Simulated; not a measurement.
# Cu4Y4O8, PBE +U: a self-consistent calculation at fixed positions

Program: an electronic-structure code (development build), plane waves with its own PAW datasets. The cell is a known structure type with other elements put in, at an estimated volume. It was generated, and needn't be a real material.

## Input

Lengths are in Å, energies in eV and positions fractional. Keys for the starting density, mixing and convergence are left out.

```yaml
crystal:
  lattice:
    - [3.38261361, 0.0, 0.0]
    - [-1.6913073, 2.92943074, 0.0]
    - [0.0, 0.0, 23.88330048]
  atoms:
    - { symbol: Cu, position: [0.3333, 0.6667, 0.125], spin: 1.0 }
    - { symbol: Cu, position: [0.3333, 0.6667, 0.625], spin: 1.0 }
    - { symbol: Cu, position: [0.6666, 0.3333, 0.375], spin: 1.0 }
    - { symbol: Cu, position: [0.6666, 0.3333, 0.875], spin: 1.0 }
    - { symbol: "Y", position: [0.0, 0.0, 0.0] }
    - { symbol: "Y", position: [0.0, 0.0, 0.5] }
    - { symbol: "Y", position: [0.0, 0.0, 0.25] }
    - { symbol: "Y", position: [0.0, 0.0, 0.75] }
    - { symbol: O, position: [0.3333, 0.6667, 0.04492] }
    - { symbol: O, position: [0.3333, 0.6667, 0.54492] }
    - { symbol: O, position: [0.6666, 0.3333, 0.29492] }
    - { symbol: O, position: [0.6666, 0.3333, 0.79492] }
    - { symbol: O, position: [0.3333, 0.6667, 0.20508] }
    - { symbol: O, position: [0.3333, 0.6667, 0.70508] }
    - { symbol: O, position: [0.6667, 0.3334, 0.45508] }
    - { symbol: O, position: [0.6667, 0.3334, 0.95508] }
kpoints:
  mp_grid: { grid: [6, 6, 1], shift: [0.0, 0.0, 0.5] }
magnetization:
  spin_polarized: true
scf:
  occupations: { method: fermi_dirac }
hamiltonian:
  pseudopotentials: { kind: paw }
  xc: pbe
  hubbard:
    projectors: all-electron-ortho-atomic
    sites: [{ species: Cu, l: d, u_eff: 3.3 }]
total_charge: 1
basis:
  ecutwfc: 420
```

## Result

- Free energy: -46458.7752 eV per cell, -2903.6734 eV per atom (its zero depends on the PAW datasets)
- Energy extrapolated to zero smearing: -46458.6943 eV per cell
- Valence electrons: 167
- k-points at the start of the run: 20
- Spin: collinear
- Total spin moment of the cell: about 0.9 μB

Electrons near each atom are the smooth valence density's integral over a sphere (radii in Å: Cu 1.40, Y 1.40, O 0.95). The spheres may overlap, only waves up to 11 Å⁻¹ are summed, and the values aren't ionic charges. The spin moments are the program's own, from other spheres that don't overlap.

| Atom | Electrons | Spin moment, μB |
|---|---|---|
| Cu 1 | 18.52 | 0.18 |
| Cu 2 | 18.52 | 0.18 |
| Cu 3 | 18.52 | 0.18 |
| Cu 4 | 18.52 | 0.18 |
| Y 5 | 9.19 | 0.00 |
| Y 6 | 9.19 | 0.00 |
| Y 7 | 9.19 | 0.00 |
| Y 8 | 9.19 | 0.00 |
| O 9 | 5.74 | 0.02 |
| O 10 | 5.74 | 0.02 |
| O 11 | 5.74 | 0.02 |
| O 12 | 5.74 | 0.02 |
| O 13 | 5.74 | 0.02 |
| O 14 | 5.74 | 0.02 |
| O 15 | 5.74 | 0.02 |
| O 16 | 5.74 | 0.02 |

Long-wave Fourier components of the smooth valence density, as its integral over the cell times exp(-iG·r), in electrons:

| h k l | d, Å | Re | Im |
|---|---|---|---|
| 0 0 4 | 5.971 | -15.7 | 0.00 |
| 0 0 8 | 2.985 | 56.3 | 0.00 |
| 0 1 0 | 2.929 | -26.0 | 0.00 |
| 1 -1 0 | 2.929 | -26.1 | -0.01 |
| 1 0 0 | 2.929 | -26.0 | -0.01 |
| 0 1 2 | 2.845 | 65.2 | 0.00 |
| 0 1 -2 | 2.845 | -65.2 | 0.00 |
| 1 -1 2 | 2.845 | 65.2 | 0.02 |
| 1 -1 -2 | 2.845 | -65.2 | -0.02 |
| 1 0 2 | 2.845 | -65.2 | -0.02 |
| 1 0 -2 | 2.845 | 65.2 | 0.02 |
| 0 1 4 | 2.630 | 38.3 | 0.00 |
| 0 1 -4 | 2.630 | 38.3 | 0.01 |
| 1 -1 4 | 2.630 | 38.3 | 0.01 |

This state isn't known to be the ground state.
